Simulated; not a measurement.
# Gd2Se2O2, r2SCAN: a self-consistent calculation at fixed positions

Program: an electronic-structure code (development build), plane waves with its own PAW datasets. The cell is a known structure type with other elements put in, then strained and with its atoms displaced. It was generated, and needn't be a real material.

## Input

Lengths are in Å, energies in eV and positions fractional. Keys for the starting density, mixing and convergence are left out.

```yaml
crystal:
  lattice:
    - [4.161273, 0.105437, 0.077233]
    - [0.105437, 4.205785, -0.046091]
    - [0.134827, -0.080462, 7.269764]
  atoms:
    - { symbol: Gd, position: [0.30212, 0.261944, 0.199583] }
    - { symbol: Gd, position: [0.742526, 0.703868, 0.77868] }
    - { symbol: Se, position: [0.187705, 0.270648, 0.620872] }
    - { symbol: Se, position: [0.679877, 0.697825, 0.368283] }
    - { symbol: O, position: [0.717532, 0.27206, 0.988105] }
    - { symbol: O, position: [0.256274, 0.72961, 0.99655] }
kpoints:
  mp_grid: { grid: [4, 4, 3], shift: [0.0, 0.0, 0.0] }
magnetization:
  spin_polarized: true
  magnetic_field: -2.9
scf:
  occupations: { method: fermi_dirac, width: 0.0263 }
hamiltonian:
  pseudopotentials: { kind: paw }
  xc: r2scan
basis:
  ecutwfc: 500
```

## Result

- Free energy: -30792.8263 eV per cell, -5132.1377 eV per atom (its zero depends on the PAW datasets)
- Energy extrapolated to zero smearing: -30792.8229 eV per cell
- Valence electrons: 80
- k-points at the start of the run: 26
- Spin: collinear
- Total spin moment of the cell: about -12.0 μB

Electrons near each atom are the smooth valence density's integral over a sphere (radii in Å: Gd 1.40, Se 1.40, O 0.95). The spheres may overlap, only waves up to 11 Å⁻¹ are summed, and the values aren't ionic charges. The spin moments are the program's own, from other spheres that don't overlap.

| Atom | Electrons | Spin moment, μB |
|---|---|---|
| Gd 1 | 15.58 | -6.85 |
| Gd 2 | 15.52 | -6.90 |
| Se 3 | 14.99 | 0.45 |
| Se 4 | 15.01 | 0.45 |
| O 5 | 5.55 | 0.40 |
| O 6 | 5.51 | 0.47 |

Long-wave Fourier components of the smooth valence density, as its integral over the cell times exp(-iG·r), in electrons:

| h k l | d, Å | Re | Im |
|---|---|---|---|
| 0 0 1 | 7.264 | -1.44 | 0.38 |
| 0 1 0 | 4.201 | -12.0 | -1.09 |
| 1 0 0 | 4.155 | -6.65 | 0.32 |
| 0 1 -1 | 3.674 | 7.12 | 0.09 |
| 1 0 1 | 3.667 | -9.31 | 9.36 |
| 0 0 2 | 3.632 | -11.1 | -1.92 |
| 0 1 1 | 3.600 | -3.85 | -1.45 |
| 1 0 -1 | 3.549 | 4.34 | -10.8 |
| 1 1 0 | 3.033 | -29.0 | -9.13 |
| 1 -1 0 | 2.882 | 30.6 | 0.79 |
| 1 1 1 | 2.809 | 19.8 | 6.56 |
| 1 1 -1 | 2.788 | 13.1 | 9.67 |
| 1 0 2 | 2.788 | -25.7 | -9.91 |
| 0 1 -2 | 2.780 | 30.9 | 0.42 |

This state isn't known to be the ground state.
